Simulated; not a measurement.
# Ga4Pt4Mn4, a composed functional: a self-consistent calculation at fixed positions

Program: an electronic-structure code (development build), plane waves with its own PAW datasets. The cell is a slab in vacuum. It was generated, and needn't be a real material.

## Input

Lengths are in Å, energies in eV and positions fractional. Keys for the starting density, mixing and convergence are left out.

```yaml
crystal:
  lattice:
    - [4.415868, 0.0, 0.0]
    - [-2.251667, 6.796241, 0.0]
    - [0.0, 0.0, 22.22574152]
  atoms:
    - { symbol: Ga, position: [0.631952, 0.496509, 0.47681547] }
    - { symbol: Ga, position: [0.97179, 0.172312, 0.61756057] }
    - { symbol: Ga, position: [0.918516, 0.048988, 0.45270345] }
    - { symbol: Ga, position: [0.231237, 0.739504, 0.59516357] }
    - { symbol: Pt, position: [0.449152, 0.145866, 0.40889936] }
    - { symbol: Pt, position: [0.808656, 0.851653, 0.54538912] }
    - { symbol: Pt, position: [0.733037, 0.693576, 0.38243943] }
    - { symbol: Pt, position: [0.075925, 0.382733, 0.52461491] }
    - { symbol: Mn, position: [0.262167, 0.75857, 0.46477377] }
    - { symbol: Mn, position: [0.600539, 0.439464, 0.60937667] }
    - { symbol: Mn, position: [0.086417, 0.407311, 0.39700635] }
    - { symbol: Mn, position: [0.44799, 0.116051, 0.53622407] }
kpoints:
  mp_grid: { grid: [4, 3, 1], shift: [0.0, 0.0, 0.0] }
magnetization:
  spin_polarized: false
scf:
  occupations: { method: fermi_dirac, width: 0.0101 }
  lower_state_search: "off"
hamiltonian:
  pseudopotentials: { kind: paw }
  xc: { exchange: r2scan, correlation: pbe }
efield:
  axis: 3
  dipole_correction: true
basis:
  ecutwfc: 500
```

## Result

- Free energy: -80899.6761 eV per cell, -6741.6397 eV per atom (its zero depends on the PAW datasets)
- Energy extrapolated to zero smearing: -80899.6733 eV per cell
- Valence electrons: 184
- k-points at the start of the run: 7
- Spin: not polarised

Electrons near each atom are the smooth valence density's integral over a sphere (radii in Å: Ga 1.40, Pt 1.40, Mn 1.40). The spheres may overlap, only waves up to 11 Å⁻¹ are summed, and the values aren't ionic charges.

| Atom | Electrons |
|---|---|
| Ga 1 | 12.17 |
| Ga 2 | 11.87 |
| Ga 3 | 12.27 |
| Ga 4 | 11.91 |
| Pt 5 | 16.94 |
| Pt 6 | 17.05 |
| Pt 7 | 16.78 |
| Pt 8 | 17.08 |
| Mn 9 | 14.09 |
| Mn 10 | 13.92 |
| Mn 11 | 13.98 |
| Mn 12 | 14.14 |

Long-wave Fourier components of the smooth valence density, as the integral over the cell of the density times exp(-iG·r), in electrons:

| h k l | d, Å | Re | Im |
|---|---|---|---|
| 0 0 1 | 22.226 | -161 | -3.05 |
| 0 0 2 | 11.113 | 101 | 4.39 |
| 0 0 3 | 7.409 | -32.1 | -3.25 |
| 0 1 0 | 6.796 | -7.07 | -6.14 |
| 0 1 1 | 6.499 | 8.54 | 7.02 |
| 0 1 -1 | 6.499 | -0.18 | 2.96 |
| 0 1 2 | 5.798 | -2.01 | -4.75 |
| 0 1 -2 | 5.798 | 7.22 | 0.78 |
| 0 0 4 | 5.556 | -19.0 | 0.22 |
| 0 1 3 | 5.008 | -8.58 | 0.36 |
| 0 1 -3 | 5.008 | -9.05 | -3.61 |
| 0 0 5 | 4.445 | 38.0 | 3.24 |
| 0 1 4 | 4.302 | 15.1 | 3.51 |
| 0 1 -4 | 4.302 | 5.05 | 4.96 |

This state isn't known to be the ground state. Spin polarisation was switched off, and a magnetic state may lie much lower.
